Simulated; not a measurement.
# YSb, r2SCAN: a self-consistent calculation at fixed positions

Program: an electronic-structure code (development build), plane waves with its own PAW datasets. The cell is a known structure type with other elements put in, at an estimated volume. It was generated, and needn't be a real material.

## Input

Lengths are in Å, energies in eV and positions fractional. Keys for the starting density, mixing and convergence are left out.

```yaml
crystal:
  lattice:
    - [0.0, 2.988885, 2.988885]
    - [2.988885, 0.0, 2.988885]
    - [2.988885, 2.988885, 0.0]
  atoms:
    - { symbol: "Y", position: [0.0, 0.0, 0.0] }
    - { symbol: Sb, position: [0.5, 0.5, 0.5] }
kpoints:
  mp_grid: { grid: [5, 5, 5], shift: [0.0, 0.0, 0.0] }
magnetization:
  spin_polarized: false
scf:
  occupations: { method: fermi_dirac }
  lower_state_search: "off"
hamiltonian:
  pseudopotentials: { kind: paw }
  xc: r2scan
basis:
  ecutwfc: 500
```

## Result

- Free energy: -10361.4980 eV per cell, -5180.7490 eV per atom (its zero depends on the PAW datasets)
- Energy extrapolated to zero smearing: -10361.4913 eV per cell
- Valence electrons: 26
- k-points at the start of the run: 10
- Spin: not polarised

Electrons near each atom are the smooth valence density's integral over a sphere (radii in Å: Y 1.40, Sb 1.40). The spheres may overlap, only waves up to 11 Å⁻¹ are summed, and the values aren't ionic charges.

| Atom | Electrons |
|---|---|
| Y 1 | 8.90 |
| Sb 2 | 13.46 |

Long-wave Fourier components of the smooth valence density, as its integral over the cell times exp(-iG·r), in electrons:

| h k l | d, Å | Re | Im |
|---|---|---|---|
| 0 0 1 | 3.451 | -3.95 | 0.00 |
| 0 1 0 | 3.451 | -3.95 | 0.00 |
| 1 0 0 | 3.451 | -3.95 | 0.00 |
| 1 1 1 | 3.451 | -3.95 | 0.00 |
| 0 1 1 | 2.989 | 14.1 | 0.00 |
| 1 0 1 | 2.989 | 14.1 | 0.00 |
| 1 1 0 | 2.989 | 14.1 | 0.00 |
| 0 1 -1 | 2.114 | 9.35 | 0.00 |
| 1 0 -1 | 2.114 | 9.35 | 0.00 |
| 1 1 2 | 2.114 | 9.35 | 0.00 |
| 1 -1 0 | 2.114 | 9.35 | 0.00 |
| 1 2 1 | 2.114 | 9.35 | 0.00 |
| 2 1 1 | 2.114 | 9.35 | 0.00 |
| 1 1 -1 | 1.802 | -2.77 | 0.00 |

This state isn't known to be the ground state.
